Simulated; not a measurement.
# Br4Be2, r2SCAN: a self-consistent calculation at fixed positions

Program: an electronic-structure code (development build), plane waves with its own PAW datasets. The cell is strained, with displaced atoms. It was generated, and needn't be a real material.

## Input

Lengths are in Å, energies in eV and positions fractional. Keys for the starting density, mixing and convergence are left out.

```yaml
crystal:
  lattice:
    - [0.080663, 0.003357, 5.504542]
    - [5.681167, -0.16524, 0.081042]
    - [2.645887, 5.059527, -2.708599]
  atoms:
    - { symbol: Br, position: [0.113725, 0.087278, 0.219077] }
    - { symbol: Br, position: [0.874001, 0.900567, 0.761091] }
    - { symbol: Br, position: [0.353567, 0.330677, 0.780567] }
    - { symbol: Br, position: [0.637648, 0.631116, 0.265664] }
    - { symbol: Be, position: [0.261036, 0.999721, 0.993487] }
    - { symbol: Be, position: [0.762574, 0.992619, 0.010305] }
kpoints:
  mp_grid: { grid: [4, 4, 4], shift: [0.0, 0.0, 0.0] }
magnetization:
  spin_polarized: false
scf:
  occupations: { method: fermi_dirac }
  lower_state_search: "off"
hamiltonian:
  pseudopotentials: { kind: paw }
  xc: r2scan
basis:
  ecutwfc: 500
```

## Result

- Free energy: -11364.5045 eV per cell, -1894.0841 eV per atom (its zero depends on the PAW datasets)
- Energy extrapolated to zero smearing: -11364.5045 eV per cell
- Valence electrons: 32
- k-points at the start of the run: 36
- Spin: not polarised

Electrons near each atom are the smooth valence density's integral over a sphere (radii in Å: Br 1.40, Be 1.31). The spheres may overlap, only waves up to 11 Å⁻¹ are summed, and the values aren't ionic charges.

| Atom | Electrons |
|---|---|
| Br 1 | 6.27 |
| Br 2 | 6.20 |
| Br 3 | 6.18 |
| Br 4 | 6.10 |
| Be 5 | 2.23 |
| Be 6 | 2.08 |

Long-wave Fourier components of the smooth valence density, as its integral over the cell times exp(-iG·r), in electrons:

| h k l | d, Å | Re | Im |
|---|---|---|---|
| 0 0 1 | 5.137 | 4.23 | -0.04 |
| 0 1 0 | 5.094 | 4.82 | -0.32 |
| 1 0 0 | 4.856 | 1.04 | 0.13 |
| 1 0 -1 | 4.846 | -0.29 | -1.61 |
| 0 1 1 | 4.846 | 5.66 | -0.57 |
| 1 1 0 | 4.008 | -0.30 | -0.21 |
| 1 -1 -1 | 3.893 | 2.38 | -0.18 |
| 1 1 -1 | 3.223 | 12.3 | 1.89 |
| 1 -1 0 | 3.168 | 12.6 | -0.62 |
| 1 1 1 | 3.100 | -11.5 | -0.86 |
| 1 -1 -2 | 3.042 | -11.0 | -0.50 |
| 0 1 -1 | 3.011 | -0.11 | -1.40 |
| 1 0 1 | 2.911 | 0.97 | -0.82 |
| 1 0 -2 | 2.904 | -0.09 | 1.12 |

This state isn't known to be the ground state.
